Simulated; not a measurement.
# MgS2, PBE: a self-consistent calculation at fixed positions

Program: an electronic-structure code (development build), plane waves with its own PAW datasets. The cell is a known structure type with other elements put in, at an estimated volume. It was generated, and needn't be a real material.

## Input

Lengths are in Å, energies in eV and positions fractional. Keys for the starting density, mixing and convergence are left out.

```yaml
crystal:
  lattice:
    - [3.402108, 0.0, 0.0]
    - [-1.701054, 2.946315, 0.0]
    - [0.0, -1.964207, 5.546874]
  atoms:
    - { symbol: Mg, position: [0.0, 0.0, 0.0] }
    - { symbol: S, position: [0.25, 0.5, 0.75] }
    - { symbol: S, position: [0.75, 0.5, 0.25] }
kpoints:
  mp_grid: { grid: [6, 6, 3], shift: [0.0, 0.5, 0.0] }
magnetization:
  spin_polarized: false
scf:
  occupations: { method: fermi_dirac }
  lower_state_search: "off"
hamiltonian:
  pseudopotentials: { kind: paw }
  xc: pbe
basis:
  ecutwfc: 420
```

## Result

- Free energy: -3728.1464 eV per cell, -1242.7155 eV per atom (its zero depends on the PAW datasets)
- Energy extrapolated to zero smearing: -3728.0927 eV per cell
- Valence electrons: 22
- k-points at the start of the run: 33
- Spin: not polarised

Electrons near each atom are the smooth valence density's integral over a sphere (radii in Å: Mg 1.40, S 1.32). The spheres may overlap, only waves up to 11 Å⁻¹ are summed, and the values aren't ionic charges.

| Atom | Electrons |
|---|---|
| Mg 1 | 9.56 |
| S 2 | 5.18 |
| S 3 | 5.18 |

Long-wave Fourier components of the smooth valence density, as its integral over the cell times exp(-iG·r), in electrons:

| h k l | d, Å | Re | Im |
|---|---|---|---|
| 0 0 1 | 5.547 | 8.74 | 0.00 |
| 0 1 -1 | 2.901 | 6.96 | 0.00 |
| 1 0 0 | 2.901 | 6.96 | 0.00 |
| 1 -1 0 | 2.901 | 6.96 | 0.00 |
| 0 1 0 | 2.777 | 2.38 | 0.00 |
| 1 0 -1 | 2.777 | 2.40 | 0.00 |
| 1 -1 1 | 2.777 | 2.40 | 0.00 |
| 0 0 2 | 2.773 | 2.40 | 0.00 |
| 0 1 -2 | 2.404 | 9.52 | 0.00 |
| 1 0 1 | 2.404 | 9.53 | 0.00 |
| 1 -1 -1 | 2.404 | 9.53 | 0.00 |
| 0 1 1 | 2.206 | 5.97 | 0.00 |
| 1 0 -2 | 2.206 | 5.97 | 0.00 |
| 1 -1 2 | 2.206 | 5.97 | 0.00 |

This state isn't known to be the ground state.
